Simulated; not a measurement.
# Si2Gd2Zn2, PBE: a self-consistent calculation at fixed positions

Program: an electronic-structure code (development build), plane waves with its own PAW datasets. The cell is a known structure type with other elements put in, at an estimated volume. It was generated, and needn't be a real material.

## Input

Lengths are in Å, energies in eV and positions fractional. Keys for the starting density, mixing and convergence are left out.

```yaml
crystal:
  lattice:
    - [4.198253, 0.0, 0.0]
    - [-2.099127, 3.635799, 0.0]
    - [0.0, 0.0, 9.094489]
  atoms:
    - { symbol: Si, position: [0.3333, 0.6667, 0.25] }
    - { symbol: Si, position: [0.6666, 0.3333, 0.75] }
    - { symbol: Gd, position: [0.0, 0.0, 0.0] }
    - { symbol: Gd, position: [0.0, 0.0, 0.5] }
    - { symbol: Zn, position: [0.3333, 0.6667, 0.75] }
    - { symbol: Zn, position: [0.6666, 0.3333, 0.25] }
kpoints:
  mp_grid: { grid: [5, 5, 2], shift: [0.0, 0.0, 0.5] }
magnetization:
  spin_polarized: false
scf:
  occupations: { method: cold, width: 0.2369 }
  lower_state_search: "off"
hamiltonian:
  pseudopotentials: { kind: paw }
  xc: pbe
basis:
  ecutwfc: 420
```

## Result

- Free energy: -26562.3186 eV per cell, -4427.0531 eV per atom (its zero depends on the PAW datasets)
- Energy extrapolated to zero smearing: -26562.0417 eV per cell
- Valence electrons: 68
- k-points at the start of the run: 9
- Spin: not polarised

Electrons near each atom are the smooth valence density's integral over a sphere (radii in Å: Si 1.40, Gd 1.40, Zn 1.40). The spheres may overlap, only waves up to 11 Å⁻¹ are summed, and the values aren't ionic charges.

| Atom | Electrons |
|---|---|
| Si 1 | 3.31 |
| Si 2 | 3.31 |
| Gd 3 | 15.72 |
| Gd 4 | 15.72 |
| Zn 5 | 11.48 |
| Zn 6 | 11.48 |

Long-wave Fourier components of the smooth valence density, as the integral over the cell of the density times exp(-iG·r), in electrons:

| h k l | d, Å | Re | Im |
|---|---|---|---|
| 0 0 2 | 4.547 | 2.57 | 0.00 |
| 0 1 0 | 3.636 | 13.2 | 0.00 |
| 1 0 0 | 3.636 | 13.2 | 0.00 |
| 1 -1 0 | 3.636 | 13.2 | 0.00 |
| 0 1 1 | 3.376 | -13.0 | 0.00 |
| 0 1 -1 | 3.376 | 13.0 | 0.00 |
| 1 0 1 | 3.376 | 13.0 | 0.00 |
| 1 0 -1 | 3.376 | -13.0 | 0.00 |
| 1 -1 1 | 3.376 | -13.0 | 0.00 |
| 1 -1 -1 | 3.376 | 13.0 | 0.00 |
| 0 1 2 | 2.840 | 29.1 | 0.00 |
| 0 1 -2 | 2.840 | 29.1 | 0.00 |
| 1 0 2 | 2.840 | 29.1 | 0.00 |
| 1 0 -2 | 2.840 | 29.1 | 0.00 |

This state isn't known to be the ground state. Spin polarisation was switched off, and a magnetic state may lie much lower.
